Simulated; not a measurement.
# Pt4Bi8, a composed functional: a self-consistent calculation at fixed positions

Program: an electronic-structure code (development build), plane waves with its own PAW datasets. The cell is strained, with displaced atoms. It was generated, and needn't be a real material.

## Input

Lengths are in Å, energies in eV and positions fractional. Keys for the starting density, mixing and convergence are left out.

```yaml
crystal:
  lattice:
    - [6.470762, 0.00695, 0.005358]
    - [0.00695, 6.492369, -0.016978]
    - [0.005358, -0.016978, 6.469273]
  atoms:
    - { symbol: Pt, position: [0.987029, 0.00207, 0.002736] }
    - { symbol: Pt, position: [0.497203, 0.986504, 0.528781] }
    - { symbol: Pt, position: [0.508152, 0.474563, 0.002863] }
    - { symbol: Pt, position: [0.036626, 0.501349, 0.474765] }
    - { symbol: Bi, position: [0.382774, 0.372294, 0.399807] }
    - { symbol: Bi, position: [0.108034, 0.627798, 0.898465] }
    - { symbol: Bi, position: [0.865112, 0.119085, 0.632222] }
    - { symbol: Bi, position: [0.626081, 0.904924, 0.122208] }
    - { symbol: Bi, position: [0.66151, 0.633943, 0.619651] }
    - { symbol: Bi, position: [0.878327, 0.370766, 0.1136] }
    - { symbol: Bi, position: [0.105022, 0.8846, 0.391881] }
    - { symbol: Bi, position: [0.370649, 0.092132, 0.873935] }
kpoints:
  mp_grid: { grid: [3, 3, 3], shift: [0.5, 0.5, 0.5] }
magnetization:
  spin_polarized: false
scf:
  occupations: { method: fermi_dirac, width: 0.0628 }
  lower_state_search: "off"
hamiltonian:
  pseudopotentials: { kind: paw }
  xc: { exchange: r2scan, correlation: pbesol }
basis:
  ecutwfc: 500
```

## Result

- Free energy: -149606.7243 eV per cell, -12467.2270 eV per atom (its zero depends on the PAW datasets)
- Energy extrapolated to zero smearing: -149606.7068 eV per cell
- Valence electrons: 192
- k-points at the start of the run: 14
- Spin: not polarised

Electrons near each atom are the smooth valence density's integral over a sphere (radii in Å: Pt 1.40, Bi 1.40). The spheres may overlap, only waves up to 11 Å⁻¹ are summed, and the values aren't ionic charges.

| Atom | Electrons |
|---|---|
| Pt 1 | 17.43 |
| Pt 2 | 17.40 |
| Pt 3 | 17.10 |
| Pt 4 | 17.34 |
| Bi 5 | 13.09 |
| Bi 6 | 13.05 |
| Bi 7 | 13.11 |
| Bi 8 | 13.10 |
| Bi 9 | 13.03 |
| Bi 10 | 13.17 |
| Bi 11 | 13.10 |
| Bi 12 | 13.20 |

Long-wave Fourier components of the smooth valence density, as its integral over the cell times exp(-iG·r), in electrons:

| h k l | d, Å | Re | Im |
|---|---|---|---|
| 0 1 0 | 6.492 | 5.19 | -1.03 |
| 1 0 0 | 6.471 | 3.23 | 2.81 |
| 0 0 1 | 6.469 | 0.34 | 1.86 |
| 0 1 -1 | 4.595 | 2.88 | -9.28 |
| 1 1 0 | 4.588 | -2.86 | 6.25 |
| 1 0 1 | 4.579 | 0.17 | 0.31 |
| 1 -1 0 | 4.578 | -2.26 | -0.79 |
| 1 0 -1 | 4.571 | 2.70 | 8.62 |
| 0 1 1 | 4.571 | -0.64 | 2.29 |
| 1 1 -1 | 3.747 | 21.2 | 1.02 |
| 1 -1 1 | 3.746 | 19.6 | -3.69 |
| 1 1 1 | 3.738 | 27.7 | -3.82 |
| 1 -1 -1 | 3.728 | 15.0 | -2.34 |
| 0 2 0 | 3.246 | 52.3 | 5.26 |

This state isn't known to be the ground state.
